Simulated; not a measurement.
# F6CdTi, r2SCAN +U: a self-consistent calculation at fixed positions

Program: an electronic-structure code (development build), plane waves with its own PAW datasets. The cell matches entry 1527894 of the Crystallography Open Database, at 0.980 times its volume per atom.

## Input

Lengths are in Å, energies in eV and positions fractional. Keys for the starting density, mixing and convergence are left out.

```yaml
crystal:
  lattice:
    - [2.66220382, 1.53702536, 4.69859106]
    - [-2.66220382, 1.53702536, 4.69859106]
    - [0.0, -3.07405072, 4.69859106]
  atoms:
    - { symbol: F, position: [0.385, 0.785, 0.04], spin: 0.0 }
    - { symbol: F, position: [0.04, 0.385, 0.785], spin: 0.0 }
    - { symbol: F, position: [0.785, 0.04, 0.385], spin: 0.0 }
    - { symbol: F, position: [0.615, 0.215, 0.96], spin: 0.0 }
    - { symbol: F, position: [0.96, 0.615, 0.215], spin: 0.0 }
    - { symbol: F, position: [0.215, 0.96, 0.615], spin: 0.0 }
    - { symbol: Cd, position: [0.0, 0.0, 0.0], spin: 0.0 }
    - { symbol: Ti, position: [0.5, 0.5, 0.5], spin: 0.7 }
  symmetry: { detect: false, time_reversal: true }
kpoints:
  mp_grid: { grid: [4, 4, 4], shift: [0.5, 0.5, 0.5] }
magnetization:
  spin_polarized: true
scf:
  occupations: { method: gaussian, width: 0.1027 }
hamiltonian:
  pseudopotentials: { kind: paw }
  xc: r2scan
  hubbard:
    projectors: all-electron-ortho-atomic
    sites: [{ species: Ti, l: d, u_eff: 4.02 }]
basis:
  ecutwfc: 500
```

## Result

- Free energy: -15626.1479 eV per cell, -1953.2685 eV per atom (its zero depends on the PAW datasets)
- Energy extrapolated to zero smearing: -15626.1467 eV per cell
- Valence electrons: 74
- k-points at the start of the run: 32
- Spin: collinear
- Total spin moment of the cell: about 0.0 μB

Electrons near each atom are the smooth valence density's integral over a sphere (radii in Å: F 0.96, Cd 1.40, Ti 1.40). The spheres may overlap, only waves up to 11 Å⁻¹ are summed, and the values aren't ionic charges. The spin moments are the program's own, from other spheres that don't overlap.

| Atom | Electrons | Spin moment, μB |
|---|---|---|
| F 1 | 6.74 | -0.19 |
| F 2 | 6.74 | -0.19 |
| F 3 | 6.74 | -0.19 |
| F 4 | 6.74 | -0.19 |
| F 5 | 6.74 | -0.19 |
| F 6 | 6.74 | -0.19 |
| Cd 7 | 20.33 | -0.51 |
| Ti 8 | 10.06 | 1.37 |

Eigenvalues of the Hubbard occupation matrices (spin up; spin down):

- Ti 8 3d: 0.02 0.06 0.07 0.71 0.97; 0.02 0.02 0.02 0.07 0.07

Long-wave Fourier components of the smooth valence density, as its integral over the cell times exp(-iG·r), in electrons:

| h k l | d, Å | Re | Im |
|---|---|---|---|
| 1 1 1 | 4.699 | 16.9 | 0.00 |
| 0 0 1 | 4.383 | 12.7 | 0.00 |
| 0 1 0 | 4.383 | 12.7 | 0.00 |
| 1 0 0 | 4.383 | 12.7 | 0.00 |
| 1 1 0 | 3.859 | 23.9 | 0.00 |
| 0 1 1 | 3.859 | 23.9 | 0.00 |
| 1 0 1 | 3.859 | 23.9 | 0.00 |
| 1 1 2 | 2.800 | 21.3 | 0.00 |
| 1 2 1 | 2.800 | 21.3 | 0.00 |
| 2 1 1 | 2.800 | 21.3 | 0.00 |
| 0 1 -1 | 2.662 | 4.43 | 0.00 |
| 1 0 -1 | 2.662 | 4.41 | 0.00 |
| 1 -1 0 | 2.662 | 4.43 | 0.00 |
| 2 2 1 | 2.405 | 1.22 | 0.00 |

This state isn't known to be the ground state.
